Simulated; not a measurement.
# Os2As4, a composed functional: a self-consistent calculation at fixed positions

Program: an electronic-structure code (development build), plane waves with its own PAW datasets. The cell matches entry 4340966 of the Crystallography Open Database, at 1.041 times its volume per atom.

## Input

Lengths are in Å, energies in eV and positions fractional. Keys for the starting density, mixing and convergence are left out.

```yaml
crystal:
  lattice:
    - [5.479035, 0.0, 0.0]
    - [0.0, 6.258135, 0.0]
    - [0.0, 0.0, 3.034606]
  atoms:
    - { symbol: Os, position: [0.0, 0.0, 0.0] }
    - { symbol: Os, position: [0.5, 0.5, 0.5] }
    - { symbol: As, position: [0.17067, 0.36607, 0.0] }
    - { symbol: As, position: [0.82933, 0.63393, 0.0] }
    - { symbol: As, position: [0.67067, 0.13393, 0.5] }
    - { symbol: As, position: [0.32933, 0.86607, 0.5] }
kpoints:
  mp_grid: { grid: [2, 2, 4], shift: [0, 0, 0] }
magnetization:
  spin_polarized: false
scf:
  occupations: { method: fermi_dirac }
hamiltonian:
  pseudopotentials: { kind: paw }
  xc:
    exchange: pbe
    correlation: pbe
    exx: { coeff: 0.379, omega: 0.244 }
basis:
  ecutwfc: 420
```

## Result

The hybrid ran on the mesh above. Its free energy and density were then corrected to a 4×3×6 mesh, by adding the change that a PBE run showed between the two meshes.

- Free energy: -42207.2687 eV per cell, -7034.5448 eV per atom (its zero depends on the PAW datasets)
- Valence electrons: 92
- k-points at the start of the run: 12
- Spin: not polarised

Electrons near each atom are the smooth valence density's integral over a sphere (radii in Å: Os 1.40, As 1.40). The spheres may overlap, only waves up to 11 Å⁻¹ are summed, and the values aren't ionic charges.

| Atom | Electrons |
|---|---|
| Os 1 | 15.10 |
| Os 2 | 15.10 |
| As 3 | 14.29 |
| As 4 | 14.29 |
| As 5 | 14.29 |
| As 6 | 14.29 |

Long-wave Fourier components of the smooth valence density, as its integral over the cell times exp(-iG·r), in electrons:

| h k l | d, Å | Re | Im |
|---|---|---|---|
| 1 1 0 | 4.122 | 8.36 | 0.00 |
| 1 -1 0 | 4.122 | 8.36 | 0.00 |
| 0 2 0 | 3.129 | 14.2 | 0.00 |
| 2 0 0 | 2.740 | -4.09 | 0.00 |
| 0 1 1 | 2.731 | -8.57 | 0.00 |
| 0 1 -1 | 2.731 | -8.57 | 0.00 |
| 1 2 0 | 2.717 | 32.4 | 0.00 |
| 1 -2 0 | 2.717 | -32.4 | 0.00 |
| 1 0 1 | 2.655 | 33.6 | 0.00 |
| 1 0 -1 | 2.655 | 33.6 | 0.00 |
| 2 1 0 | 2.510 | -22.0 | 0.00 |
| 2 -1 0 | 2.510 | 22.0 | 0.00 |
| 1 1 1 | 2.444 | -22.5 | 0.00 |
| 1 1 -1 | 2.444 | -22.5 | 0.00 |

This state isn't known to be the ground state.
